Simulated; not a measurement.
# BiBa2NaF6, a composed functional: a self-consistent calculation at fixed positions

Program: an electronic-structure code (development build), plane waves with its own PAW datasets. The cell is a known structure type with other elements put in, then strained and with its atoms displaced. It was generated, and needn't be a real material.

## Input

Lengths are in Å, energies in eV and positions fractional. Keys for the starting density, mixing and convergence are left out.

```yaml
crystal:
  lattice:
    - [-0.017929, 4.341153, 4.335178]
    - [4.446256, -0.093862, 4.411111]
    - [4.465121, 4.435951, -0.112727]
  atoms:
    - { symbol: Bi, position: [0.011775, 0.008703, 0.984722] }
    - { symbol: Ba, position: [0.249931, 0.270487, 0.240464] }
    - { symbol: Ba, position: [0.740927, 0.753174, 0.762414] }
    - { symbol: Na, position: [0.49026, 0.497207, 0.50239] }
    - { symbol: F, position: [0.771244, 0.241129, 0.219662] }
    - { symbol: F, position: [0.237507, 0.745396, 0.249963] }
    - { symbol: F, position: [0.234856, 0.772678, 0.754818] }
    - { symbol: F, position: [0.770179, 0.235416, 0.743702] }
    - { symbol: F, position: [0.242135, 0.236862, 0.774927] }
    - { symbol: F, position: [0.761911, 0.771324, 0.247127] }
kpoints:
  mp_grid: { grid: [4, 4, 4], shift: [0.0, 0.5, 0.5] }
magnetization:
  spin_polarized: false
scf:
  occupations: { method: fermi_dirac }
  lower_state_search: "off"
hamiltonian:
  pseudopotentials: { kind: paw }
  xc: { exchange: { pbe: 0.72, rpbe: 0.28 }, correlation: pbesol }
basis:
  ecutwfc: 420
```

## Result

- Free energy: -30701.1312 eV per cell, -3070.1131 eV per atom (its zero depends on the PAW datasets)
- Energy extrapolated to zero smearing: -30701.0415 eV per cell
- Valence electrons: 86
- k-points at the start of the run: 32
- Spin: not polarised

Electrons near each atom are the smooth valence density's integral over a sphere (radii in Å: Bi 1.40, Ba 1.40, Na 1.40, F 0.96). The spheres may overlap, only waves up to 11 Å⁻¹ are summed, and the values aren't ionic charges.

| Atom | Electrons |
|---|---|
| Bi 1 | 13.20 |
| Ba 2 | 7.37 |
| Ba 3 | 7.37 |
| Na 4 | 8.44 |
| F 5 | 6.74 |
| F 6 | 6.72 |
| F 7 | 6.74 |
| F 8 | 6.72 |
| F 9 | 6.76 |
| F 10 | 6.72 |

Long-wave Fourier components of the smooth valence density, as its integral over the cell times exp(-iG·r), in electrons:

| h k l | d, Å | Re | Im |
|---|---|---|---|
| 0 0 1 | 5.218 | 6.90 | 1.23 |
| 0 1 0 | 5.188 | 6.08 | -0.74 |
| 1 0 0 | 5.070 | 6.84 | -1.40 |
| 1 1 1 | 5.043 | 6.75 | -0.92 |
| 0 1 1 | 4.465 | 19.6 | 0.79 |
| 1 0 1 | 4.433 | 19.4 | 0.14 |
| 1 1 0 | 4.426 | 19.5 | -0.09 |
| 0 1 -1 | 3.201 | 11.5 | -3.87 |
| 1 0 -1 | 3.156 | 11.5 | -0.62 |
| 1 -1 0 | 3.146 | 11.5 | 1.72 |
| 1 1 2 | 3.145 | 11.3 | -3.55 |
| 1 2 1 | 3.130 | 11.5 | 1.97 |
| 2 1 1 | 3.067 | 10.9 | 0.77 |
| 1 1 -1 | 2.709 | -2.59 | -2.40 |

This state isn't known to be the ground state.
